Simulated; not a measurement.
# PdCu2Se10Rb2, r2SCAN: a self-consistent calculation at fixed positions

Program: an electronic-structure code (development build), plane waves with its own PAW datasets. The cell is a crystal's, with a point defect. It was generated, and needn't be a real material.

## Input

Lengths are in Å, energies in eV and positions fractional. Keys for the starting density, mixing and convergence are left out.

```yaml
crystal:
  lattice:
    - [6.187207, 0.198679, -0.004161]
    - [0.230897, 6.912036, -0.042369]
    - [-1.898442, -0.112006, 8.606944]
  atoms:
    - { symbol: Pd, position: [0.482077, 0.007441, 0.500515] }
    - { symbol: Cu, position: [0.111957, 0.240269, 0.616106] }
    - { symbol: Cu, position: [0.889757, 0.744618, 0.385267] }
    - { symbol: Se, position: [0.714257, 0.24663, 0.627957] }
    - { symbol: Se, position: [0.266046, 0.749398, 0.358253] }
    - { symbol: Se, position: [0.707416, 0.239004, 0.904288] }
    - { symbol: Se, position: [0.305282, 0.760904, 0.10505] }
    - { symbol: Se, position: [0.062743, 0.755024, 0.668141] }
    - { symbol: Se, position: [0.967297, 0.23974, 0.350034] }
    - { symbol: Se, position: [0.313694, 0.996535, 0.707962] }
    - { symbol: Se, position: [0.679838, 0.481359, 0.273374] }
    - { symbol: Se, position: [0.686171, 0.007885, 0.285994] }
    - { symbol: Se, position: [0.308725, 0.518749, 0.706695] }
    - { symbol: Rb, position: [0.246453, 0.24239, 0.051843] }
    - { symbol: Rb, position: [0.755931, 0.754967, 0.954128] }
kpoints:
  mp_grid: { grid: [3, 3, 2], shift: [0.5, 0.5, 0.0] }
magnetization:
  spin_polarized: false
scf:
  occupations: { method: gaussian, width: 0.0168 }
  lower_state_search: "off"
hamiltonian:
  pseudopotentials: { kind: paw }
  xc: r2scan
basis:
  ecutwfc: 500
```

## Result

- Free energy: -81590.3034 eV per cell, -5439.3536 eV per atom (its zero depends on the PAW datasets)
- Energy extrapolated to zero smearing: -81590.3033 eV per cell
- Valence electrons: 234
- k-points at the start of the run: 10
- Spin: not polarised

Electrons near each atom are the smooth valence density's integral over a sphere (radii in Å: Pd 1.40, Cu 1.40, Se 1.40, Rb 1.40). The spheres may overlap, only waves up to 11 Å⁻¹ are summed, and the values aren't ionic charges.

| Atom | Electrons |
|---|---|
| Pd 1 | 17.58 |
| Cu 2 | 19.04 |
| Cu 3 | 18.80 |
| Se 4 | 15.07 |
| Se 5 | 15.12 |
| Se 6 | 14.96 |
| Se 7 | 15.05 |
| Se 8 | 15.35 |
| Se 9 | 15.11 |
| Se 10 | 15.49 |
| Se 11 | 15.03 |
| Se 12 | 15.17 |
| Se 13 | 15.25 |
| Rb 14 | 7.48 |
| Rb 15 | 7.48 |

Long-wave Fourier components of the smooth valence density, as its integral over the cell times exp(-iG·r), in electrons:

| h k l | d, Å | Re | Im |
|---|---|---|---|
| 0 0 1 | 8.605 | -54.5 | -1.31 |
| 0 1 0 | 6.901 | 21.3 | -1.16 |
| 1 0 0 | 6.032 | 2.80 | -4.79 |
| 1 0 -1 | 5.530 | -48.7 | 4.10 |
| 0 1 -1 | 5.415 | -44.5 | 1.04 |
| 0 1 1 | 5.352 | 13.1 | 3.48 |
| 1 1 0 | 4.686 | 15.6 | -1.01 |
| 1 0 1 | 4.505 | 13.3 | 5.58 |
| 1 1 -1 | 4.457 | 27.7 | -0.14 |
| 1 -1 0 | 4.410 | -42.0 | -3.07 |
| 0 0 2 | 4.303 | -24.3 | -3.80 |
| 1 -1 -1 | 4.187 | 0.78 | 3.09 |
| 1 0 -2 | 3.925 | 47.5 | -2.83 |
| 1 1 1 | 3.842 | 6.03 | 0.17 |

This state isn't known to be the ground state.
